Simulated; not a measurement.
# Ho2O2I2, PBE with spin-orbit coupling: a self-consistent calculation at fixed positions

Program: an electronic-structure code (development build), plane waves with its own PAW datasets. The cell is a known structure type with other elements put in, at an estimated volume. It was generated, and needn't be a real material.

## Input

Lengths are in Å, energies in eV and positions fractional. Keys for the starting density, mixing and convergence are left out.

```yaml
crystal:
  lattice:
    - [3.925118, 0.0, 0.0]
    - [0.0, 3.925118, 0.0]
    - [0.0, 0.0, 9.029837]
  atoms:
    - { symbol: Ho, position: [0.0, 0.5, 0.12], spin: 4, spin_axis: [1.0, 0.0, 0.0] }
    - { symbol: Ho, position: [0.5, 0.0, 0.88], spin: 4, spin_axis: [1.0, 0.0, 0.0] }
    - { symbol: O, position: [0.0, 0.0, 0.0] }
    - { symbol: O, position: [0.5, 0.5, 0.0] }
    - { symbol: I, position: [0.0, 0.5, 0.675] }
    - { symbol: I, position: [0.5, 0.0, 0.325] }
kpoints:
  mp_grid: { grid: [5, 5, 2], shift: [0.5, 0.5, 0.0] }
magnetization:
  noncollinear: true
  spin_orbit: true
scf:
  occupations: { method: fermi_dirac }
hamiltonian:
  pseudopotentials: { kind: paw_fr }
  xc: pbe
total_charge: -1
basis:
  ecutwfc: 420
```

## Result

- Free energy: -38830.9776 eV per cell, -6471.8296 eV per atom (its zero depends on the PAW datasets)
- Energy extrapolated to zero smearing: -38830.9000 eV per cell
- Valence electrons: 89
- k-points at the start of the run: 18
- Spin: spinor wavefunctions
- Total spin moment of the cell: about (6.5, 0.0, 0.0) μB

Electrons near each atom are the smooth valence density's integral over a sphere (radii in Å: Ho 1.40, O 0.95, I 1.40). The spheres may overlap, only waves up to 11 Å⁻¹ are summed, and the values aren't ionic charges. The spin moments are the program's own, under a smooth weight round each atom that overlaps its neighbours', so an atom can show some of a neighbour's spin and they needn't add up to the total.

| Atom | Electrons | Spin moment (x, y, z), μB |
|---|---|---|
| Ho 1 | 19.17 | 3.15, 0.00, 0.00 |
| Ho 2 | 19.17 | 3.15, 0.00, 0.00 |
| O 3 | 5.78 | 0.13, 0.00, 0.00 |
| O 4 | 5.78 | 0.13, 0.00, 0.00 |
| I 5 | 15.24 | 0.00, 0.00, 0.00 |
| I 6 | 15.24 | 0.00, 0.00, 0.00 |

Long-wave Fourier components of the smooth valence density, as its integral over the cell times exp(-iG·r), in electrons:

| h k l | d, Å | Re | Im |
|---|---|---|---|
| 0 0 1 | 9.030 | 26.0 | 0.00 |
| 0 0 2 | 4.515 | -2.58 | 0.00 |
| 0 1 1 | 3.600 | 0.00 | -0.13 |
| 0 1 -1 | 3.600 | 0.00 | 0.13 |
| 1 0 1 | 3.600 | 0.00 | 0.13 |
| 1 0 -1 | 3.600 | 0.00 | -0.13 |
| 0 0 3 | 3.010 | 11.7 | 0.00 |
| 0 1 2 | 2.962 | 0.00 | 43.2 |
| 0 1 -2 | 2.962 | 0.00 | -43.2 |
| 1 0 2 | 2.962 | 0.00 | -43.2 |
| 1 0 -2 | 2.962 | 0.00 | 43.2 |
| 1 1 0 | 2.776 | -35.9 | 0.00 |
| 1 -1 0 | 2.776 | -35.9 | 0.00 |
| 1 1 1 | 2.653 | -1.53 | 0.00 |

This state isn't known to be the ground state. An open f shell has many self-consistent states, and a run often ends in a higher one.
